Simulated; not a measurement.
# Ge4Rh4, r2SCAN: a self-consistent calculation at fixed positions

Program: an electronic-structure code (development build), plane waves with its own PAW datasets. The cell is a known structure type with other elements put in, at an estimated volume. It was generated, and needn't be a real material.

## Input

Lengths are in Å, energies in eV and positions fractional. Keys for the starting density, mixing and convergence are left out.

```yaml
crystal:
  lattice:
    - [4.71421662, 0.0, 0.0]
    - [0.0, 4.71421662, 0.0]
    - [0.0, 0.0, 4.71421662]
  atoms:
    - { symbol: Ge, position: [0.841, 0.841, 0.841] }
    - { symbol: Ge, position: [0.659, 0.159, 0.341] }
    - { symbol: Ge, position: [0.341, 0.659, 0.159] }
    - { symbol: Ge, position: [0.159, 0.341, 0.659] }
    - { symbol: Rh, position: [0.142, 0.142, 0.142] }
    - { symbol: Rh, position: [0.358, 0.858, 0.642] }
    - { symbol: Rh, position: [0.642, 0.358, 0.858] }
    - { symbol: Rh, position: [0.858, 0.642, 0.358] }
kpoints:
  mp_grid: { grid: [4, 4, 4], shift: [0.0, 0.0, 0.0] }
magnetization:
  spin_polarized: false
scf:
  occupations: { method: fermi_dirac }
  lower_state_search: "off"
hamiltonian:
  pseudopotentials: { kind: paw }
  xc: r2scan
basis:
  ecutwfc: 500
```

## Result

- Free energy: -42876.1009 eV per cell, -5359.5126 eV per atom (its zero depends on the PAW datasets)
- Energy extrapolated to zero smearing: -42876.0760 eV per cell
- Valence electrons: 124
- k-points at the start of the run: 11
- Spin: not polarised

Electrons near each atom are the smooth valence density's integral over a sphere (radii in Å: Ge 1.40, Rh 1.40). The spheres may overlap, only waves up to 11 Å⁻¹ are summed, and the values aren't ionic charges.

| Atom | Electrons |
|---|---|
| Ge 1 | 13.47 |
| Ge 2 | 13.47 |
| Ge 3 | 13.47 |
| Ge 4 | 13.47 |
| Rh 5 | 16.83 |
| Rh 6 | 16.83 |
| Rh 7 | 16.83 |
| Rh 8 | 16.83 |

Long-wave Fourier components of the smooth valence density, as its integral over the cell times exp(-iG·r), in electrons:

| h k l | d, Å | Re | Im |
|---|---|---|---|
| 0 1 1 | 3.333 | 0.00 | -4.24 |
| 0 1 -1 | 3.333 | 0.00 | -4.24 |
| 1 0 1 | 3.333 | 0.00 | -4.24 |
| 1 0 -1 | 3.333 | 0.00 | 4.24 |
| 1 1 0 | 3.333 | 0.00 | -4.24 |
| 1 -1 0 | 3.333 | 0.00 | -4.24 |
| 1 1 1 | 2.722 | 15.5 | -3.11 |
| 1 1 -1 | 2.722 | 15.5 | 3.11 |
| 1 -1 1 | 2.722 | 15.5 | 3.11 |
| 1 -1 -1 | 2.722 | 15.5 | -3.11 |
| 0 0 2 | 2.357 | -20.8 | 0.00 |
| 0 2 0 | 2.357 | -20.8 | 0.00 |
| 2 0 0 | 2.357 | -20.8 | 0.00 |
| 0 1 2 | 2.108 | 0.00 | -2.76 |

This state isn't known to be the ground state.
